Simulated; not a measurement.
# Ag2Au2Te4, a composed functional: a self-consistent calculation at fixed positions

Program: an electronic-structure code (development build), plane waves with its own PAW datasets. The cell is a crystal's, with a point defect. It was generated, and needn't be a real material.

## Input

Lengths are in Å, energies in eV and positions fractional. Keys for the starting density, mixing and convergence are left out.

```yaml
crystal:
  lattice:
    - [5.489815, 0.053977, -0.010586]
    - [0.046551, 4.429862, -0.171243]
    - [-0.009804, -0.288141, 7.346609]
  atoms:
    - { symbol: Ag, position: [0.031182, 0.991361, 0.05966] }
    - { symbol: Au, position: [0.002748, 0.928418, 0.487087] }
    - { symbol: Au, position: [0.53142, 0.445297, 0.985536] }
    - { symbol: Ag, position: [0.495229, 0.449873, 0.529629] }
    - { symbol: Te, position: [0.621804, 0.995622, 0.281091] }
    - { symbol: Te, position: [0.345832, 0.045902, 0.776781] }
    - { symbol: Te, position: [0.142354, 0.419018, 0.287781] }
    - { symbol: Te, position: [0.920596, 0.478657, 0.753029] }
kpoints:
  mp_grid: { grid: [2, 3, 2], shift: [0, 0, 0] }
magnetization:
  spin_polarized: false
scf:
  occupations: { method: gaussian, width: 0.0981 }
hamiltonian:
  pseudopotentials: { kind: paw }
  xc:
    exchange: pbe
    correlation: pbe
    exx: [{ coeff: 0.196, omega: 0.533 }, { coeff: 0.08 }]
basis:
  ecutwfc: 420
```

## Result

The hybrid ran on the mesh above. Its free energy and density were then corrected to a 4×4×3 mesh, by adding the change that a PBE run showed between the two meshes.

- Free energy: -69416.0336 eV per cell, -8677.0042 eV per atom (its zero depends on the PAW datasets)
- Valence electrons: 140
- k-points at the start of the run: 8
- Spin: not polarised

Electrons near each atom are the smooth valence density's integral over a sphere (radii in Å: Ag 1.40, Au 1.40, Te 1.40). The spheres may overlap, only waves up to 11 Å⁻¹ are summed, and the values aren't ionic charges.

| Atom | Electrons |
|---|---|
| Ag 1 | 18.17 |
| Au 2 | 17.98 |
| Au 3 | 17.91 |
| Ag 4 | 18.19 |
| Te 5 | 14.15 |
| Te 6 | 14.22 |
| Te 7 | 14.23 |
| Te 8 | 14.08 |

Long-wave Fourier components of the smooth valence density, as the integral over the cell of the density times exp(-iG·r), in electrons:

| h k l | d, Å | Re | Im |
|---|---|---|---|
| 0 0 1 | 7.330 | -4.40 | -2.55 |
| 1 0 0 | 5.489 | 2.84 | -6.54 |
| 0 1 0 | 4.419 | 1.23 | -13.2 |
| 1 0 -1 | 4.398 | -3.01 | 5.74 |
| 1 0 1 | 4.389 | 0.58 | -6.05 |
| 0 1 -1 | 3.922 | 1.56 | 7.29 |
| 0 0 2 | 3.665 | 9.66 | 2.90 |
| 0 1 1 | 3.661 | 4.96 | -16.6 |
| 1 1 0 | 3.477 | 17.6 | 8.38 |
| 1 -1 0 | 3.409 | 27.2 | -15.7 |
| 1 1 -1 | 3.220 | -17.8 | -11.1 |
| 1 -1 1 | 3.163 | 28.5 | -11.5 |
| 1 1 1 | 3.068 | 23.1 | -14.1 |
| 1 0 -2 | 3.051 | -5.80 | 8.73 |

This state isn't known to be the ground state.
